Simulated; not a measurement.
# Sc10As6, PBE: a self-consistent calculation at fixed positions

Program: an electronic-structure code (development build), plane waves with its own PAW datasets. The cell is a known structure type with other elements put in, at an estimated volume. It was generated, and needn't be a real material.

## Input

Lengths are in Å, energies in eV and positions fractional. Keys for the starting density, mixing and convergence are left out.

```yaml
crystal:
  lattice:
    - [8.127536, 0.0, 0.0]
    - [-4.063768, 7.038654, 0.0]
    - [0.0, 0.0, 6.134466]
  atoms:
    - { symbol: Sc, position: [0.3333, 0.6667, 0.0] }
    - { symbol: Sc, position: [0.6666, 0.3333, 0.5] }
    - { symbol: Sc, position: [0.6667, 0.3333, 0.0] }
    - { symbol: Sc, position: [0.3334, 0.6667, 0.5] }
    - { symbol: Sc, position: [0.24, 0.0, 0.25] }
    - { symbol: Sc, position: [0.24, 0.24, 0.75] }
    - { symbol: Sc, position: [0.0, 0.24, 0.25] }
    - { symbol: Sc, position: [0.76, 0.0, 0.75] }
    - { symbol: Sc, position: [0.76, 0.76, 0.25] }
    - { symbol: Sc, position: [0.0, 0.76, 0.75] }
    - { symbol: As, position: [0.58, 0.0, 0.25] }
    - { symbol: As, position: [0.58, 0.58, 0.75] }
    - { symbol: As, position: [0.0, 0.58, 0.25] }
    - { symbol: As, position: [0.42, 0.0, 0.75] }
    - { symbol: As, position: [0.42, 0.42, 0.25] }
    - { symbol: As, position: [0.0, 0.42, 0.75] }
kpoints:
  mp_grid: { grid: [3, 3, 3], shift: [0.0, 0.0, 0.0] }
magnetization:
  spin_polarized: false
scf:
  occupations: { method: fermi_dirac, width: 0.0282 }
  lower_state_search: "off"
hamiltonian:
  pseudopotentials: { kind: paw }
  xc: pbe
basis:
  ecutwfc: 420
```

## Result

- Free energy: -50510.4429 eV per cell, -3156.9027 eV per atom (its zero depends on the PAW datasets)
- Energy extrapolated to zero smearing: -50510.4235 eV per cell
- Valence electrons: 200
- k-points at the start of the run: 10
- Spin: not polarised

Electrons near each atom are the smooth valence density's integral over a sphere (radii in Å: Sc 1.40, As 1.40). The spheres may overlap, only waves up to 11 Å⁻¹ are summed, and the values aren't ionic charges.

| Atom | Electrons |
|---|---|
| Sc 1 | 9.57 |
| Sc 2 | 9.57 |
| Sc 3 | 9.57 |
| Sc 4 | 9.57 |
| Sc 5 | 9.39 |
| Sc 6 | 9.39 |
| Sc 7 | 9.39 |
| Sc 8 | 9.39 |
| Sc 9 | 9.39 |
| Sc 10 | 9.39 |
| As 11 | 14.13 |
| As 12 | 14.13 |
| As 13 | 14.13 |
| As 14 | 14.13 |
| As 15 | 14.13 |
| As 16 | 14.13 |

Long-wave Fourier components of the smooth valence density, as its integral over the cell times exp(-iG·r), in electrons:

| h k l | d, Å | Re | Im |
|---|---|---|---|
| 0 1 0 | 7.039 | -18.3 | 0.00 |
| 1 0 0 | 7.039 | -18.4 | 0.00 |
| 1 -1 0 | 7.039 | -18.4 | 0.00 |
| 1 1 0 | 4.064 | -10.9 | 0.00 |
| 1 -2 0 | 4.064 | -10.9 | 0.00 |
| 2 -1 0 | 4.064 | -10.9 | 0.00 |
| 0 2 0 | 3.519 | 17.7 | 0.00 |
| 2 0 0 | 3.519 | 17.7 | 0.00 |
| 2 -2 0 | 3.519 | 17.7 | 0.00 |
| 1 1 1 | 3.388 | 13.4 | 0.00 |
| 1 1 -1 | 3.388 | -13.4 | 0.00 |
| 1 -2 1 | 3.388 | 13.4 | 0.00 |
| 1 -2 -1 | 3.388 | -13.4 | 0.00 |
| 2 -1 1 | 3.388 | -13.4 | 0.00 |

This state isn't known to be the ground state.
